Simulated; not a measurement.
# Sr2H2Ge2Ga2, r2SCAN: a self-consistent calculation at fixed positions

Program: an electronic-structure code (development build), plane waves with its own PAW datasets. The cell is a known structure type with other elements put in, at an estimated volume, with no exact symmetry. It was generated, and needn't be a real material.

## Input

Lengths are in Å, energies in eV and positions fractional. Keys for the starting density, mixing and convergence are left out.

```yaml
crystal:
  lattice:
    - [4.26806176, -0.12762196, -4.97520639]
    - [-2.1122962, 3.68674577, 0.11237632]
    - [4.16956269, 0.12094715, 4.89151395]
  atoms:
    - { symbol: Sr, position: [0.004859, 0.977413, 0.990396] }
    - { symbol: Sr, position: [0.511654, 0.993174, 0.499631] }
    - { symbol: H, position: [0.375397, 0.317431, 0.282106] }
    - { symbol: H, position: [0.880008, 0.353395, 0.79569] }
    - { symbol: Ge, position: [0.456479, 0.666432, 0.877388] }
    - { symbol: Ge, position: [0.947333, 0.684368, 0.375106] }
    - { symbol: Ga, position: [0.060095, 0.364598, 0.61685] }
    - { symbol: Ga, position: [0.539118, 0.298554, 0.105708] }
kpoints:
  mp_grid: { grid: [3, 5, 3], shift: [0.5, 0.5, 0.0] }
magnetization:
  spin_polarized: false
scf:
  occupations: { method: fermi_dirac, width: 0.1092 }
  lower_state_search: "off"
hamiltonian:
  pseudopotentials: { kind: paw }
  xc: r2scan
basis:
  ecutwfc: 500
```

## Result

- Free energy: -23332.9631 eV per cell, -2916.6204 eV per atom (its zero depends on the PAW datasets)
- Energy extrapolated to zero smearing: -23332.9629 eV per cell
- Valence electrons: 76
- k-points at the start of the run: 23
- Spin: not polarised

Electrons near each atom are the smooth valence density's integral over a sphere (radii in Å: Sr 1.40, H 0.66, Ge 1.40, Ga 1.40). The spheres may overlap, only waves up to 11 Å⁻¹ are summed, and the values aren't ionic charges.

| Atom | Electrons |
|---|---|
| Sr 1 | 8.09 |
| Sr 2 | 8.06 |
| H 3 | 0.70 |
| H 4 | 0.69 |
| Ge 5 | 13.12 |
| Ge 6 | 13.06 |
| Ga 7 | 12.22 |
| Ga 8 | 12.27 |

Long-wave Fourier components of the smooth valence density, as the integral over the cell of the density times exp(-iG·r), in electrons:

| h k l | d, Å | Re | Im |
|---|---|---|---|
| 0 0 1 | 5.897 | 0.71 | 0.93 |
| 1 0 0 | 5.854 | -0.61 | -0.44 |
| 1 0 -1 | 4.928 | -26.3 | 0.51 |
| 1 -1 0 | 3.976 | -1.08 | -1.42 |
| 0 1 -1 | 3.825 | 2.13 | 1.43 |
| 0 1 0 | 3.682 | -8.98 | 1.91 |
| 1 -1 1 | 3.661 | -11.5 | -2.53 |
| 1 0 1 | 3.659 | -10.4 | -1.05 |
| 1 -1 -1 | 3.023 | 39.1 | 0.03 |
| 1 0 -2 | 3.006 | 0.27 | -0.24 |
| 2 -1 0 | 3.000 | 12.3 | -3.65 |
| 2 0 -1 | 2.989 | -0.26 | 0.94 |
| 0 0 2 | 2.948 | 11.0 | 2.78 |
| 2 0 0 | 2.927 | 39.1 | 0.93 |

This state isn't known to be the ground state.
